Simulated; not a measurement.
# K4O6Pb4, PBE: a self-consistent calculation at fixed positions

Program: an electronic-structure code (development build), plane waves with its own PAW datasets. The cell is strained, with displaced atoms. It was generated, and needn't be a real material.

## Input

Lengths are in Å, energies in eV and positions fractional. Keys for the starting density, mixing and convergence are left out.

```yaml
crystal:
  lattice:
    - [-4.229158, 4.2402, 4.143748]
    - [4.283438, -4.207635, 4.165463]
    - [4.190604, 4.169081, -4.111183]
  atoms:
    - { symbol: K, position: [0.039581, 0.043483, 0.037304] }
    - { symbol: K, position: [0.50359, 0.008007, 0.455725] }
    - { symbol: K, position: [0.466199, 0.514355, 0.005486] }
    - { symbol: K, position: [0.002491, 0.455329, 0.50375] }
    - { symbol: O, position: [0.238716, 0.53003, 0.286731] }
    - { symbol: O, position: [0.755463, 0.968367, 0.218717] }
    - { symbol: O, position: [0.292518, 0.254491, 0.536069] }
    - { symbol: O, position: [0.220075, 0.749403, 0.971122] }
    - { symbol: O, position: [0.525641, 0.286465, 0.244475] }
    - { symbol: O, position: [0.968373, 0.222777, 0.751571] }
    - { symbol: Pb, position: [0.515593, 0.509048, 0.5144] }
    - { symbol: Pb, position: [0.486587, 0.999503, 0.977808] }
    - { symbol: Pb, position: [0.983369, 0.502444, 0.01627] }
    - { symbol: Pb, position: [0.991738, 0.972271, 0.489865] }
kpoints:
  mp_grid: { grid: [3, 3, 3], shift: [0.5, 0.5, 0.5] }
magnetization:
  spin_polarized: false
scf:
  occupations: { method: fermi_dirac }
  lower_state_search: "off"
hamiltonian:
  pseudopotentials: { kind: paw }
  xc: pbe
basis:
  ecutwfc: 420
```

## Result

- Free energy: -57183.6714 eV per cell, -4084.5480 eV per atom (its zero depends on the PAW datasets)
- Energy extrapolated to zero smearing: -57183.6713 eV per cell
- Valence electrons: 128
- k-points at the start of the run: 14
- Spin: not polarised

Electrons near each atom are the smooth valence density's integral over a sphere (radii in Å: K 1.40, O 0.95, Pb 1.40). The spheres may overlap, only waves up to 11 Å⁻¹ are summed, and the values aren't ionic charges.

| Atom | Electrons |
|---|---|
| K 1 | 7.88 |
| K 2 | 7.88 |
| K 3 | 7.88 |
| K 4 | 7.88 |
| O 5 | 5.63 |
| O 6 | 5.61 |
| O 7 | 5.63 |
| O 8 | 5.63 |
| O 9 | 5.63 |
| O 10 | 5.58 |
| Pb 11 | 12.17 |
| Pb 12 | 12.09 |
| Pb 13 | 12.11 |
| Pb 14 | 12.07 |

Long-wave Fourier components of the smooth valence density, as the integral over the cell of the density times exp(-iG·r), in electrons:

| h k l | d, Å | Re | Im |
|---|---|---|---|
| 1 -1 0 | 5.996 | 0.04 | 8.94 |
| 0 1 0 | 5.971 | -0.66 | -9.96 |
| 0 0 1 | 5.941 | 0.09 | -12.0 |
| 1 0 0 | 5.934 | 0.10 | -10.4 |
| 1 0 -1 | 5.894 | -0.09 | -9.36 |
| 0 1 -1 | 5.887 | 0.05 | 10.0 |
| 1 -1 -1 | 4.237 | -23.5 | 0.31 |
| 1 -1 1 | 4.204 | -23.7 | -0.37 |
| 1 1 -1 | 4.154 | -23.6 | -3.97 |
| 1 -2 0 | 3.465 | 2.94 | 5.63 |
| 0 1 1 | 3.453 | 3.62 | 8.30 |
| 2 -1 -1 | 3.443 | -3.04 | 6.28 |
| 2 -1 0 | 3.442 | -3.82 | 10.6 |
| 1 -2 1 | 3.439 | -1.49 | -8.18 |

This state isn't known to be the ground state.
